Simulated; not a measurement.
# MgZnAg2HfSnNi, r2SCAN: a self-consistent calculation at fixed positions

Program: an electronic-structure code (development build), plane waves with its own PAW datasets. The cell is a stack of two films. It was generated, and needn't be a real material.

## Input

Lengths are in Å, energies in eV and positions fractional. Keys for the starting density, mixing and convergence are left out.

```yaml
crystal:
  lattice:
    - [4.323265, 0.006076, 0.002732]
    - [2.15637, -3.734217, 0.00435]
    - [0.005028, -0.006341, 7.942422]
  atoms:
    - { symbol: Mg, position: [0.060682, 0.690014, 0.185177] }
    - { symbol: Zn, position: [0.725435, 0.357206, 0.430847] }
    - { symbol: Ag, position: [0.359345, 0.036237, 0.301858] }
    - { symbol: Ag, position: [0.70863, 0.344911, 0.064134] }
    - { symbol: Hf, position: [0.25942, 0.926694, 0.758726] }
    - { symbol: Sn, position: [0.579998, 0.270425, 0.66387] }
    - { symbol: Ni, position: [0.957507, 0.562244, 0.867889] }
kpoints:
  mp_grid: { grid: [5, 5, 3], shift: [0.5, 0.0, 0.0] }
magnetization:
  spin_polarized: false
scf:
  occupations: { method: fermi_dirac }
  lower_state_search: "off"
hamiltonian:
  pseudopotentials: { kind: paw }
  xc: r2scan
basis:
  ecutwfc: 500
```

## Result

- Free energy: -48072.8527 eV per cell, -6867.5504 eV per atom (its zero depends on the PAW datasets)
- Energy extrapolated to zero smearing: -48072.8110 eV per cell
- Valence electrons: 118
- k-points at the start of the run: 38
- Spin: not polarised

Electrons near each atom are the smooth valence density's integral over a sphere (radii in Å: Mg 1.40, Zn 1.40, Ag 1.40, Hf 1.40, Sn 1.40, Ni 1.38). The spheres may overlap, only waves up to 11 Å⁻¹ are summed, and the values aren't ionic charges.

| Atom | Electrons |
|---|---|
| Mg 1 | 9.19 |
| Zn 2 | 11.78 |
| Ag 3 | 18.19 |
| Ag 4 | 18.20 |
| Hf 5 | 24.20 |
| Sn 6 | 13.04 |
| Ni 7 | 17.82 |

Long-wave Fourier components of the smooth valence density, as its integral over the cell times exp(-iG·r), in electrons:

| h k l | d, Å | Re | Im |
|---|---|---|---|
| 0 0 1 | 7.942 | 10.5 | 10.7 |
| 0 0 2 | 3.971 | -26.9 | 8.32 |
| 1 0 0 | 3.747 | -2.31 | -1.87 |
| 1 1 0 | 3.738 | 8.91 | -18.9 |
| 0 1 0 | 3.737 | -0.22 | -10.5 |
| 1 0 1 | 3.389 | 25.4 | 11.9 |
| 1 0 -1 | 3.388 | 8.54 | -0.53 |
| 1 1 1 | 3.385 | 1.13 | 5.15 |
| 0 1 1 | 3.384 | -23.5 | 9.56 |
| 1 1 -1 | 3.380 | -8.61 | -1.16 |
| 0 1 -1 | 3.380 | -6.18 | 7.34 |
| 1 0 2 | 2.726 | 9.04 | 46.3 |
| 1 0 -2 | 2.725 | -5.76 | 25.6 |
| 1 1 2 | 2.724 | 27.1 | -16.6 |

This state isn't known to be the ground state.
